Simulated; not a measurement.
# In2Se3, PBEsol with spin-orbit coupling: a self-consistent calculation at fixed positions

Program: an electronic-structure code (development build), plane waves with its own PAW datasets. The cell is a crystal's, with a point defect. It was generated, and needn't be a real material.

## Input

Lengths are in Å, energies in eV and positions fractional. Keys for the starting density, mixing and convergence are left out.

```yaml
crystal:
  lattice:
    - [2.054109, 3.549774, 0.002296]
    - [-2.06818, 3.557898, 0.010147]
    - [-2.082494, 1.20606, 9.957411]
  atoms:
    - { symbol: In, position: [0.421363, 0.147516, 0.208887] }
    - { symbol: Se, position: [0.579011, 0.779831, 0.786921] }
    - { symbol: Se, position: [0.248288, 0.475155, 0.651848] }
    - { symbol: In, position: [0.712582, 0.468368, 0.308438] }
    - { symbol: Se, position: [0.974996, 0.006439, 0.007258] }
kpoints:
  mp_grid: { grid: [5, 5, 2], shift: [0.0, 0.0, 0.5] }
magnetization:
  noncollinear: true
  spin_orbit: true
scf:
  occupations: { method: fermi_dirac }
hamiltonian:
  pseudopotentials: { kind: paw_fr }
  xc: pbesol
basis:
  ecutwfc: 420
```

## Result

- Free energy: -27325.0141 eV per cell, -5465.0028 eV per atom (its zero depends on the PAW datasets)
- Energy extrapolated to zero smearing: -27324.9566 eV per cell
- Valence electrons: 74
- k-points at the start of the run: 25
- Spin: spinor wavefunctions, with every site's spin moment under 0.01 μB

Electrons near each atom are the smooth valence density's integral over a sphere (radii in Å: In 1.40, Se 1.40). The spheres may overlap, only waves up to 11 Å⁻¹ are summed, and the values aren't ionic charges.

| Atom | Electrons |
|---|---|
| In 1 | 11.69 |
| Se 2 | 14.63 |
| Se 3 | 14.70 |
| In 4 | 11.65 |
| Se 5 | 14.70 |

Long-wave Fourier components of the smooth valence density, as its integral over the cell times exp(-iG·r), in electrons:

| h k l | d, Å | Re | Im |
|---|---|---|---|
| 0 0 1 | 9.951 | 8.77 | 3.52 |
| 0 0 2 | 4.976 | -19.6 | -6.21 |
| 0 1 1 | 3.549 | 5.52 | -3.02 |
| 1 0 0 | 3.534 | -8.06 | -0.16 |
| 1 1 0 | 3.527 | -1.82 | -0.18 |
| 0 1 0 | 3.470 | -0.84 | 0.87 |
| 1 0 -1 | 3.464 | 0.02 | 7.39 |
| 1 1 1 | 3.460 | 3.68 | -9.04 |
| 0 0 3 | 3.317 | 16.8 | 2.48 |
| 0 1 2 | 3.228 | 5.95 | -0.18 |
| 1 0 1 | 3.211 | 15.4 | 4.30 |
| 1 1 -1 | 3.204 | 11.7 | 1.38 |
| 1 0 -2 | 3.060 | 45.6 | 1.58 |
| 0 1 -1 | 3.059 | 37.9 | 6.85 |

This state isn't known to be the ground state.
